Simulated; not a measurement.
# K2H2F4, r2SCAN: a self-consistent calculation at fixed positions

Program: an electronic-structure code (development build), plane waves with its own PAW datasets. The cell matches entry 1009029 of the Crystallography Open Database, at 0.997 times its volume per atom.

## Input

Lengths are in Å, energies in eV and positions fractional. Keys for the starting density, mixing and convergence are left out.

```yaml
crystal:
  lattice:
    - [-2.83229, 2.83229, 3.401745]
    - [2.83229, -2.83229, 3.401745]
    - [2.83229, 2.83229, -3.401745]
  atoms:
    - { symbol: K, position: [0.25, 0.25, 0.0] }
    - { symbol: K, position: [0.75, 0.75, 0.0] }
    - { symbol: H, position: [0.5, 0.0, 0.5] }
    - { symbol: H, position: [0.0, 0.5, 0.5] }
    - { symbol: F, position: [0.6408, 0.1408, 0.7816] }
    - { symbol: F, position: [0.1408, 0.3592, 0.5] }
    - { symbol: F, position: [0.3592, 0.8592, 0.2184] }
    - { symbol: F, position: [0.8592, 0.6408, 0.5] }
kpoints:
  mp_grid: { grid: [4, 4, 5], shift: [0.0, 0.0, 0.5] }
magnetization:
  spin_polarized: false
scf:
  occupations: { method: cold, width: 0.1605 }
  lower_state_search: "off"
hamiltonian:
  pseudopotentials: { kind: paw }
  xc: r2scan
basis:
  ecutwfc: 500
```

## Result

- Free energy: -6363.6769 eV per cell, -795.4596 eV per atom (its zero depends on the PAW datasets)
- Energy extrapolated to zero smearing: -6363.6769 eV per cell
- Valence electrons: 48
- k-points at the start of the run: 27
- Spin: not polarised

Electrons near each atom are the smooth valence density's integral over a sphere (radii in Å: K 1.40, H 0.66, F 0.96). The spheres may overlap, only waves up to 11 Å⁻¹ are summed, and the values aren't ionic charges.

| Atom | Electrons |
|---|---|
| K 1 | 7.83 |
| K 2 | 7.83 |
| H 3 | 0.95 |
| H 4 | 0.95 |
| F 5 | 6.80 |
| F 6 | 6.80 |
| F 7 | 6.80 |
| F 8 | 6.80 |

Long-wave Fourier components of the smooth valence density, as its integral over the cell times exp(-iG·r), in electrons:

| h k l | d, Å | Re | Im |
|---|---|---|---|
| 0 0 1 | 4.005 | 1.33 | 0.00 |
| 1 -1 0 | 4.005 | 1.33 | 0.00 |
| 1 1 -1 | 3.402 | 13.4 | 0.00 |
| 1 -1 1 | 2.832 | 6.20 | 0.00 |
| 1 -1 -1 | 2.832 | 6.20 | 0.00 |
| 0 2 -1 | 2.593 | -17.6 | 0.00 |
| 1 1 0 | 2.593 | -17.6 | 0.00 |
| 1 1 -2 | 2.593 | -17.6 | 0.00 |
| 2 0 -1 | 2.593 | -17.6 | 0.00 |
| 0 1 1 | 2.374 | 14.4 | 0.00 |
| 0 1 -2 | 2.374 | -14.4 | 0.00 |
| 1 0 1 | 2.374 | -14.4 | 0.00 |
| 1 0 -2 | 2.374 | 14.4 | 0.00 |
| 1 -2 0 | 2.374 | -14.4 | 0.00 |

This state isn't known to be the ground state.
